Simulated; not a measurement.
# Ge8B3Li16, r2SCAN: a self-consistent calculation at fixed positions

Program: an electronic-structure code (development build), plane waves with its own PAW datasets. The cell is a crystal's, with a point defect. It was generated, and needn't be a real material.

## Input

Lengths are in Å, energies in eV and positions fractional. Keys for the starting density, mixing and convergence are left out.

```yaml
crystal:
  lattice:
    - [8.54053, 0.037659, 0.062669]
    - [-4.237652, 7.453453, 0.05028]
    - [2.183468, 1.319307, 5.910219]
  atoms:
    - { symbol: Ge, position: [0.101538, 0.299584, 0.214207] }
    - { symbol: Ge, position: [0.097085, 0.794987, 0.219527] }
    - { symbol: Ge, position: [0.599303, 0.286465, 0.218862] }
    - { symbol: Ge, position: [0.602934, 0.803468, 0.222353] }
    - { symbol: Ge, position: [0.237516, 0.352464, 0.802274] }
    - { symbol: Ge, position: [0.245789, 0.871546, 0.799735] }
    - { symbol: Ge, position: [0.743485, 0.367659, 0.78512] }
    - { symbol: Ge, position: [0.730721, 0.864393, 0.796057] }
    - { symbol: B, position: [0.361721, 0.432707, 0.373112] }
    - { symbol: B, position: [0.391967, 0.947112, 0.359749] }
    - { symbol: B, position: [0.881205, 0.929397, 0.357596] }
    - { symbol: Li, position: [0.166107, 0.072709, 0.508071] }
    - { symbol: Li, position: [0.161966, 0.591676, 0.518017] }
    - { symbol: Li, position: [0.65161, 0.075143, 0.519019] }
    - { symbol: Li, position: [0.659486, 0.582684, 0.517173] }
    - { symbol: Li, position: [0.299008, 0.156567, 0.077332] }
    - { symbol: Li, position: [0.303785, 0.648401, 0.087827] }
    - { symbol: Li, position: [0.818242, 0.150616, 0.099942] }
    - { symbol: Li, position: [0.796182, 0.648172, 0.104857] }
    - { symbol: Li, position: [0.002889, 0.996304, 0.999238] }
    - { symbol: Li, position: [0.010162, 0.509429, 0.002002] }
    - { symbol: Li, position: [0.478324, 0.988459, 0.010684] }
    - { symbol: Li, position: [0.491566, 0.494686, 0.000988] }
    - { symbol: Li, position: [0.462441, 0.235484, 0.620542] }
    - { symbol: Li, position: [0.486319, 0.743407, 0.614424] }
    - { symbol: Li, position: [0.955354, 0.236705, 0.62785] }
    - { symbol: Li, position: [0.967567, 0.743122, 0.624601] }
kpoints:
  mp_grid: { grid: [3, 3, 3], shift: [0.0, 0.5, 0.5] }
magnetization:
  spin_polarized: false
scf:
  occupations: { method: fermi_dirac }
  lower_state_search: "off"
hamiltonian:
  pseudopotentials: { kind: paw }
  xc: r2scan
basis:
  ecutwfc: 500
```

## Result

- Free energy: -38174.0046 eV per cell, -1413.8520 eV per atom (its zero depends on the PAW datasets)
- Energy extrapolated to zero smearing: -38173.9010 eV per cell
- Valence electrons: 169
- k-points at the start of the run: 14
- Spin: not polarised

Electrons near each atom are the smooth valence density's integral over a sphere (radii in Å: Ge 1.40, B 1.15, Li 1.40). The spheres may overlap, only waves up to 11 Å⁻¹ are summed, and the values aren't ionic charges.

| Atom | Electrons |
|---|---|
| Ge 1 | 13.07 |
| Ge 2 | 13.06 |
| Ge 3 | 13.00 |
| Ge 4 | 13.03 |
| Ge 5 | 13.03 |
| Ge 6 | 13.02 |
| Ge 7 | 12.94 |
| Ge 8 | 12.99 |
| B 9 | 2.27 |
| B 10 | 2.30 |
| B 11 | 2.30 |
| Li 12 | 2.70 |
| Li 13 | 2.66 |
| Li 14 | 2.70 |
| Li 15 | 2.67 |
| Li 16 | 2.94 |
| Li 17 | 2.90 |
| Li 18 | 2.93 |
| Li 19 | 2.85 |
| Li 20 | 3.06 |
| Li 21 | 2.75 |
| Li 22 | 3.08 |
| Li 23 | 2.96 |
| Li 24 | 3.01 |
| Li 25 | 2.98 |
| Li 26 | 2.93 |
| Li 27 | 2.93 |

Long-wave Fourier components of the smooth valence density, as its integral over the cell times exp(-iG·r), in electrons:

| h k l | d, Å | Re | Im |
|---|---|---|---|
| 0 1 0 | 7.277 | 4.75 | 0.39 |
| 1 -1 0 | 7.228 | 1.83 | 1.03 |
| 1 0 0 | 6.799 | -2.44 | -2.15 |
| 0 0 1 | 5.879 | 20.4 | -4.07 |
| 1 0 1 | 5.754 | 0.66 | -1.53 |
| 0 1 1 | 5.186 | 0.59 | -3.07 |
| 1 -1 1 | 5.107 | 1.00 | -0.27 |
| 1 -2 0 | 4.286 | -1.93 | 0.43 |
| 1 -1 -1 | 4.160 | -1.48 | 1.14 |
| 0 1 -1 | 4.136 | -2.00 | 0.44 |
| 1 1 1 | 4.088 | 3.75 | -2.02 |
| 2 -1 1 | 4.032 | 1.59 | -3.17 |
| 1 1 0 | 4.020 | -2.96 | 0.92 |
| 2 -1 0 | 3.995 | -0.20 | -0.36 |

This state isn't known to be the ground state.
